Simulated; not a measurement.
# Ba2YO6Re, r2SCAN: a self-consistent calculation at fixed positions

Program: an electronic-structure code (development build), plane waves with its own PAW datasets. The cell is a slab in vacuum. It was generated, and needn't be a real material.

## Input

Lengths are in Å, energies in eV and positions fractional. Keys for the starting density, mixing and convergence are left out.

```yaml
crystal:
  lattice:
    - [5.910543, 0.0, 0.0]
    - [2.90177, 5.144893, 0.0]
    - [0.0, 0.0, 12.944839]
  atoms:
    - { symbol: Ba, position: [0.464943, 0.430069, 0.235619] }
    - { symbol: Ba, position: [0.826396, 0.768092, 0.049173] }
    - { symbol: "Y", position: [0.807658, 0.789304, 0.31872] }
    - { symbol: O, position: [0.275626, 0.296533, 0.038176] }
    - { symbol: O, position: [0.984961, 0.443594, 0.229558] }
    - { symbol: O, position: [0.962821, 0.966678, 0.236952] }
    - { symbol: O, position: [0.308122, 0.777051, 0.042929] }
    - { symbol: O, position: [0.47675, 0.965775, 0.240379] }
    - { symbol: O, position: [0.774198, 0.285393, 0.048484] }
    - { symbol: Re, position: [0.149975, 0.127458, 0.142827] }
kpoints:
  mp_grid: { grid: [4, 4, 1], shift: [0.0, 0.0, 0.0] }
magnetization:
  spin_polarized: false
scf:
  occupations: { method: fermi_dirac }
  lower_state_search: "off"
hamiltonian:
  pseudopotentials: { kind: paw }
  xc: r2scan
basis:
  ecutwfc: 500
```

## Result

- Free energy: -30084.2827 eV per cell, -3008.4283 eV per atom (its zero depends on the PAW datasets)
- Energy extrapolated to zero smearing: -30084.1482 eV per cell
- Valence electrons: 82
- k-points at the start of the run: 10
- Spin: not polarised

Electrons near each atom are the smooth valence density's integral over a sphere (radii in Å: Ba 1.40, Y 1.40, O 0.95, Re 1.40). The spheres may overlap, only waves up to 11 Å⁻¹ are summed, and the values aren't ionic charges.

| Atom | Electrons |
|---|---|
| Ba 1 | 7.35 |
| Ba 2 | 7.31 |
| Y 3 | 9.42 |
| O 4 | 5.51 |
| O 5 | 5.75 |
| O 6 | 5.72 |
| O 7 | 5.46 |
| O 8 | 5.74 |
| O 9 | 5.45 |
| Re 10 | 13.47 |

Long-wave Fourier components of the smooth valence density, as its integral over the cell times exp(-iG·r), in electrons:

| h k l | d, Å | Re | Im |
|---|---|---|---|
| 0 0 1 | 12.945 | 33.4 | -55.2 |
| 0 0 2 | 6.472 | -12.0 | -23.6 |
| 1 0 0 | 5.148 | 9.76 | -1.91 |
| 0 1 0 | 5.145 | 8.75 | -1.95 |
| 1 1 0 | 5.102 | -8.76 | -3.88 |
| 1 0 1 | 4.784 | 3.72 | -15.9 |
| 1 0 -1 | 4.784 | 4.15 | -1.00 |
| 0 1 1 | 4.781 | 1.30 | -15.4 |
| 0 1 -1 | 4.781 | 3.69 | 0.03 |
| 1 1 1 | 4.747 | -1.26 | -0.18 |
| 1 1 -1 | 4.747 | 3.87 | -15.1 |
| 0 0 3 | 4.315 | 6.08 | 2.26 |
| 1 0 2 | 4.029 | -14.5 | -8.10 |
| 1 0 -2 | 4.029 | 9.33 | 2.09 |

This state isn't known to be the ground state.
